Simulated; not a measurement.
# LuNaCo2, PBE0: a self-consistent calculation at fixed positions

Program: an electronic-structure code (development build), plane waves with its own PAW datasets. The cell is a known structure type with other elements put in, at an estimated volume. It was generated, and needn't be a real material.

## Input

Lengths are in Å, energies in eV and positions fractional. Keys for the starting density, mixing and convergence are left out.

```yaml
crystal:
  lattice:
    - [3.527562, 0.0, 0.0]
    - [-1.763781, 3.05496, 0.0]
    - [0.0, -2.036637, 5.998795]
  atoms:
    - { symbol: Lu, position: [0.5, 0.0, 0.5] }
    - { symbol: Na, position: [0.0, 0.0, 0.0] }
    - { symbol: Co, position: [0.24146, 0.48292, 0.72438] }
    - { symbol: Co, position: [0.75854, 0.51708, 0.27562] }
kpoints:
  mp_grid: { grid: [4, 4, 2], shift: [0, 0, 0] }
magnetization:
  spin_polarized: false
scf:
  occupations: { method: cold, width: 0.2464 }
hamiltonian:
  pseudopotentials: { kind: paw }
  xc: pbe0
basis:
  ecutwfc: 420
```

## Result

The hybrid ran on the mesh above. Its free energy and density were then corrected to a 6×6×3 mesh, by adding the change that a PBE run showed between the two meshes.

- Free energy: -26458.6284 eV per cell, -6614.6571 eV per atom (its zero depends on the PAW datasets)
- Valence electrons: 68
- k-points at the start of the run: 14
- Spin: not polarised

Electrons near each atom are the smooth valence density's integral over a sphere (radii in Å: Lu 1.40, Na 1.40, Co 1.39). The spheres may overlap, only waves up to 11 Å⁻¹ are summed, and the values aren't ionic charges.

| Atom | Electrons |
|---|---|
| Lu 1 | 23.49 |
| Na 2 | 8.64 |
| Co 3 | 16.76 |
| Co 4 | 16.76 |

Long-wave Fourier components of the smooth valence density, as its integral over the cell times exp(-iG·r), in electrons:

| h k l | d, Å | Re | Im |
|---|---|---|---|
| 0 0 1 | 5.999 | -19.3 | 0.00 |
| 0 1 -1 | 3.012 | -9.19 | 0.00 |
| 1 0 0 | 3.012 | -9.20 | 0.00 |
| 1 -1 0 | 3.012 | -9.20 | 0.00 |
| 0 0 2 | 2.999 | -0.19 | 0.00 |
| 1 0 -1 | 2.893 | -1.39 | 0.00 |
| 1 -1 1 | 2.893 | -1.39 | 0.00 |
| 0 1 0 | 2.893 | -1.37 | 0.00 |
| 0 1 -2 | 2.527 | 44.0 | 0.00 |
| 1 0 1 | 2.527 | 44.0 | 0.00 |
| 1 -1 -1 | 2.527 | 44.0 | 0.00 |
| 0 1 1 | 2.329 | -2.65 | 0.00 |
| 1 0 -2 | 2.329 | -2.65 | 0.00 |
| 1 -1 2 | 2.329 | -2.65 | 0.00 |

This state isn't known to be the ground state.
